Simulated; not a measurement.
# Cu2Sc2Sr2, a composed functional: a self-consistent calculation at fixed positions

Program: an electronic-structure code (development build), plane waves with its own PAW datasets. The cell is a known structure type with other elements put in, then strained and with its atoms displaced. It was generated, and needn't be a real material.

## Input

Lengths are in Å, energies in eV and positions fractional. Keys for the starting density, mixing and convergence are left out.

```yaml
crystal:
  lattice:
    - [4.469297, 0.093594, 0.043024]
    - [-2.153594, 3.808703, -0.032151]
    - [0.077271, -0.022064, 8.010115]
  atoms:
    - { symbol: Cu, position: [0.300289, 0.700008, 0.258808] }
    - { symbol: Cu, position: [0.65093, 0.267211, 0.736664] }
    - { symbol: Sc, position: [0.024069, 0.034217, 0.012105] }
    - { symbol: Sc, position: [0.036487, 0.004025, 0.486658] }
    - { symbol: Sr, position: [0.287845, 0.602455, 0.769915] }
    - { symbol: Sr, position: [0.669449, 0.347499, 0.27578] }
kpoints:
  mp_grid: { grid: [5, 5, 3], shift: [0.0, 0.0, 0.5] }
magnetization:
  spin_polarized: false
scf:
  occupations: { method: cold, width: 0.1463 }
  lower_state_search: "off"
hamiltonian:
  pseudopotentials: { kind: paw }
  xc: { exchange: { b88: 0.81, rpbe: 0.19 }, correlation: pbesol }
basis:
  ecutwfc: 420
```

## Result

- Free energy: -24688.5774 eV per cell, -4114.7629 eV per atom (its zero depends on the PAW datasets)
- Energy extrapolated to zero smearing: -24688.5800 eV per cell
- Valence electrons: 80
- k-points at the start of the run: 38
- Spin: not polarised

Electrons near each atom are the smooth valence density's integral over a sphere (radii in Å: Cu 1.40, Sc 1.40, Sr 1.40). The spheres may overlap, only waves up to 11 Å⁻¹ are summed, and the values aren't ionic charges.

| Atom | Electrons |
|---|---|
| Cu 1 | 18.63 |
| Cu 2 | 18.54 |
| Sc 3 | 9.40 |
| Sc 4 | 9.45 |
| Sr 5 | 8.36 |
| Sr 6 | 8.43 |

Long-wave Fourier components of the smooth valence density, as its integral over the cell times exp(-iG·r), in electrons:

| h k l | d, Å | Re | Im |
|---|---|---|---|
| 0 0 1 | 8.009 | -2.86 | -1.59 |
| 0 0 2 | 4.004 | -28.9 | 2.72 |
| 1 0 0 | 3.936 | -3.84 | -5.72 |
| 0 1 0 | 3.853 | 0.04 | -3.79 |
| 1 -1 0 | 3.795 | -15.0 | -2.21 |
| 1 0 1 | 3.552 | -16.2 | -5.16 |
| 1 0 -1 | 3.513 | 19.0 | 2.92 |
| 0 1 -1 | 3.480 | -22.2 | -0.55 |
| 0 1 1 | 3.464 | 22.6 | 1.06 |
| 1 -1 1 | 3.456 | 11.5 | 3.71 |
| 1 -1 -1 | 3.404 | -7.74 | 3.44 |
| 1 0 2 | 2.827 | 30.2 | 0.35 |
| 1 0 -2 | 2.788 | 23.2 | 0.25 |
| 0 1 -2 | 2.785 | 26.1 | 1.62 |

This state isn't known to be the ground state.
